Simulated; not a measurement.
# PdTl, PBE: a self-consistent calculation at fixed positions

Program: an electronic-structure code (development build), plane waves with its own PAW datasets. The system is an isolated atom, molecule or cluster in a periodic box.

## Input

Lengths are in Å, energies in eV and positions fractional. Keys for the starting density, mixing and convergence are left out.

```yaml
crystal:
  lattice:
    - [9.870893, 0.0, 0.0]
    - [0.0, 9.058969, 0.0]
    - [0.0, 0.0, 7.371081]
  atoms:
    - { symbol: Pd, position: [0.402405, 0.88737, 0.651814] }
    - { symbol: Tl, position: [0.325985, 0.499321, 0.61128] }
kpoints:
  mp_grid: { grid: [1, 1, 1], shift: [0.0, 0.0, 0.0] }
magnetization:
  spin_polarized: false
scf:
  occupations: { method: fermi_dirac }
  lower_state_search: "off"
hamiltonian:
  pseudopotentials: { kind: paw }
  xc: pbe
basis:
  ecutwfc: 420
```

## Result

- Free energy: -18412.4285 eV per cell, -9206.2142 eV per atom (its zero depends on the PAW datasets)
- Energy extrapolated to zero smearing: -18412.3390 eV per cell
- Valence electrons: 31
- k-points at the start of the run: 1
- Spin: not polarised

Electrons near each atom are the smooth valence density's integral over a sphere (radii in Å: Pd 1.40, Tl 1.40). The spheres may overlap, only waves up to 11 Å⁻¹ are summed, and the values aren't ionic charges.

| Atom | Electrons |
|---|---|
| Pd 1 | 16.96 |
| Tl 2 | 11.10 |

Long-wave Fourier components of the smooth valence density, as its integral over the cell times exp(-iG·r), in electrons:

| h k l | d, Å | Re | Im |
|---|---|---|---|
| 1 0 0 | 9.871 | -19.7 | -20.6 |
| 0 1 0 | 9.059 | 1.45 | 11.4 |
| 0 0 1 | 7.371 | -18.4 | 21.0 |
| 1 1 0 | 6.674 | 1.02 | -6.36 |
| 1 -1 0 | 6.674 | -11.4 | 11.4 |
| 1 0 1 | 5.906 | 25.0 | -1.24 |
| 1 0 -1 | 5.906 | -2.30 | 26.5 |
| 0 1 1 | 5.718 | -7.45 | -2.92 |
| 0 1 -1 | 5.718 | 9.55 | -9.08 |
| 1 1 1 | 4.947 | 5.14 | 1.75 |
| 1 1 -1 | 4.947 | -7.72 | 1.94 |
| 1 -1 1 | 4.947 | -1.65 | -17.1 |
| 1 -1 -1 | 4.947 | 12.2 | 1.81 |
| 2 0 0 | 4.935 | -0.63 | 22.5 |

This state isn't known to be the ground state.
